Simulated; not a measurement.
# Pt2Se2, a composed functional: a self-consistent calculation at fixed positions

Program: an electronic-structure code (development build), plane waves with its own PAW datasets. The cell is a known structure type with other elements put in, then strained and with its atoms displaced. It was generated, and needn't be a real material.

## Input

Lengths are in Å, energies in eV and positions fractional. Keys for the starting density, mixing and convergence are left out.

```yaml
crystal:
  lattice:
    - [3.654989, -0.007472, 0.001863]
    - [-0.007472, 3.654263, -0.008356]
    - [0.003274, -0.014689, 6.371651]
  atoms:
    - { symbol: Pt, position: [0.971651, 0.558618, 0.969882] }
    - { symbol: Pt, position: [0.457046, 0.967339, 0.485185] }
    - { symbol: Se, position: [0.957062, 0.994204, 0.24764] }
    - { symbol: Se, position: [0.950636, 0.962366, 0.767359] }
kpoints:
  mp_grid: { grid: [5, 5, 3], shift: [0.0, 0.5, 0.0] }
magnetization:
  spin_polarized: false
scf:
  occupations: { method: fermi_dirac }
  lower_state_search: "off"
hamiltonian:
  pseudopotentials: { kind: paw }
  xc: { exchange: pbe, correlation: pbe }
basis:
  ecutwfc: 420
```

## Result

- Free energy: -35982.8072 eV per cell, -8995.7018 eV per atom (its zero depends on the PAW datasets)
- Energy extrapolated to zero smearing: -35982.7949 eV per cell
- Valence electrons: 68
- k-points at the start of the run: 38
- Spin: not polarised

Electrons near each atom are the smooth valence density's integral over a sphere (radii in Å: Pt 1.40, Se 1.40). The spheres may overlap, only waves up to 11 Å⁻¹ are summed, and the values aren't ionic charges.

| Atom | Electrons |
|---|---|
| Pt 1 | 17.60 |
| Pt 2 | 17.08 |
| Se 3 | 15.39 |
| Se 4 | 16.09 |

Long-wave Fourier components of the smooth valence density, as its integral over the cell times exp(-iG·r), in electrons:

| h k l | d, Å | Re | Im |
|---|---|---|---|
| 0 0 1 | 6.372 | 1.53 | 1.43 |
| 1 0 0 | 3.655 | 23.2 | 5.74 |
| 0 1 0 | 3.654 | 24.3 | 10.4 |
| 0 0 2 | 3.186 | -0.33 | 8.52 |
| 0 1 -1 | 3.176 | -17.4 | 5.53 |
| 1 0 1 | 3.172 | 22.2 | 8.40 |
| 1 0 -1 | 3.169 | 24.3 | 2.49 |
| 0 1 1 | 3.164 | -22.9 | -1.32 |
| 1 -1 0 | 2.590 | 2.12 | -2.50 |
| 1 1 0 | 2.579 | 0.39 | 5.57 |
| 0 1 -2 | 2.407 | -15.2 | 1.98 |
| 1 0 2 | 2.403 | -18.4 | -2.79 |
| 1 -1 1 | 2.402 | 4.72 | -4.12 |
| 1 0 -2 | 2.400 | -17.1 | -9.23 |

This state isn't known to be the ground state.
